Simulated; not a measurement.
# C2, r2SCAN: a self-consistent calculation at fixed positions

Program: an electronic-structure code (development build), plane waves with its own PAW datasets. The system is an isolated atom, molecule or cluster in a periodic box.

## Input

Lengths are in Å, energies in eV and positions fractional. Keys for the starting density, mixing and convergence are left out.

```yaml
crystal:
  lattice:
    - [10.304655, 0.0, 0.0]
    - [0.0, 9.927023, 0.0]
    - [0.0, 0.0, 9.882397]
  atoms:
    - { symbol: C, position: [0.450611126, 0.486529687, 0.52117191], spin: -1.0 }
    - { symbol: C, position: [0.549388874, 0.513470313, 0.47882809], spin: 1.0 }
kpoints:
  mp_grid: { grid: [1, 1, 1], shift: [0.0, 0.0, 0.0] }
magnetization:
  spin_polarized: true
scf:
  occupations: { method: fermi_dirac }
hamiltonian:
  pseudopotentials: { kind: paw }
  xc: r2scan
basis:
  ecutwfc: 500
```

## Result

- Free energy: -493.7727 eV per cell, -246.8864 eV per atom (its zero depends on the PAW datasets)
- Energy extrapolated to zero smearing: -493.7727 eV per cell
- Valence electrons: 8
- k-points at the start of the run: 1
- Spin: collinear
- Total spin moment of the cell: about 0.0 μB

Electrons near each atom are the smooth valence density's integral over a sphere (radii in Å: C 1.06). The spheres may overlap, only waves up to 11 Å⁻¹ are summed, and the values aren't ionic charges. The spin moments are the program's own, from other spheres that don't overlap.

| Atom | Electrons | Spin moment, μB |
|---|---|---|
| C 1 | 4.22 | -0.26 |
| C 2 | 4.22 | 0.26 |

Long-wave Fourier components of the smooth valence density, as its integral over the cell times exp(-iG·r), in electrons:

| h k l | d, Å | Re | Im |
|---|---|---|---|
| 1 0 0 | 10.305 | -7.29 | 0.00 |
| 0 1 0 | 9.927 | -7.52 | 0.00 |
| 0 0 1 | 9.882 | -7.49 | 0.00 |
| 1 1 0 | 7.149 | 6.71 | 0.00 |
| 1 -1 0 | 7.149 | 7.00 | 0.00 |
| 1 0 1 | 7.133 | 7.05 | 0.00 |
| 1 0 -1 | 7.133 | 6.59 | 0.00 |
| 0 1 1 | 7.004 | 7.11 | 0.00 |
| 0 1 -1 | 7.004 | 6.98 | 0.00 |
| 1 1 1 | 5.792 | -6.57 | 0.00 |
| 1 1 -1 | 5.792 | -6.02 | 0.00 |
| 1 -1 1 | 5.792 | -6.73 | 0.00 |
| 1 -1 -1 | 5.792 | -6.41 | 0.00 |
| 2 0 0 | 5.152 | 5.50 | 0.00 |

This state isn't known to be the ground state.
